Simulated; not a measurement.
# SbSc, RPBE: a self-consistent calculation at fixed positions

Program: an electronic-structure code (development build), plane waves with its own PAW datasets. The cell is a known structure type with other elements put in, at an estimated volume, with no exact symmetry. It was generated, and needn't be a real material.

## Input

Lengths are in Å, energies in eV and positions fractional. Keys for the starting density, mixing and convergence are left out.

```yaml
crystal:
  lattice:
    - [1.95642515, 3.53751548, 0.02727653]
    - [-2.05765085, 3.59595826, 0.01832761]
    - [0.04177187, -2.35419713, 3.61730714]
  atoms:
    - { symbol: Sb, position: [0.986082, 0.950393, 0.956504] }
    - { symbol: Sc, position: [0.473103, 0.443994, 0.415572] }
kpoints:
  mp_grid: { grid: [5, 5, 5], shift: [0.5, 0.5, 0.5] }
magnetization:
  spin_polarized: false
scf:
  occupations: { method: methfessel_paxton, width: 0.0261 }
  lower_state_search: "off"
hamiltonian:
  pseudopotentials: { kind: paw }
  xc: rpbe
basis:
  ecutwfc: 420
```

## Result

- Free energy: -8635.0686 eV per cell, -4317.5343 eV per atom (its zero depends on the PAW datasets)
- Energy extrapolated to zero smearing: -8635.0687 eV per cell
- Valence electrons: 26
- k-points at the start of the run: 63
- Spin: not polarised

Electrons near each atom are the smooth valence density's integral over a sphere (radii in Å: Sb 1.40, Sc 1.40). The spheres may overlap, only waves up to 11 Å⁻¹ are summed, and the values aren't ionic charges.

| Atom | Electrons |
|---|---|
| Sb 1 | 13.29 |
| Sc 2 | 9.44 |

Long-wave Fourier components of the smooth valence density, as the integral over the cell of the density times exp(-iG·r), in electrons:

| h k l | d, Å | Re | Im |
|---|---|---|---|
| 0 0 1 | 3.632 | 3.70 | -0.90 |
| 1 1 -1 | 3.376 | 2.83 | 1.31 |
| 0 1 0 | 3.370 | 2.86 | 0.63 |
| 1 0 0 | 3.303 | 2.92 | -0.31 |
| 1 1 0 | 3.001 | 13.6 | 6.59 |
| 0 1 -1 | 2.966 | 14.9 | -0.77 |
| 1 0 -1 | 2.904 | 14.2 | -3.74 |
| 0 1 1 | 2.162 | 8.17 | 7.00 |
| 1 1 -2 | 2.151 | 10.1 | -3.23 |
| 1 0 1 | 2.150 | 9.38 | 5.14 |
| 1 2 -1 | 2.071 | 9.56 | 4.02 |
| 2 1 -1 | 2.020 | 9.87 | 1.91 |
| 1 -1 0 | 2.006 | 9.74 | -2.05 |
| 1 1 1 | 1.870 | 2.30 | 0.03 |

This state isn't known to be the ground state.
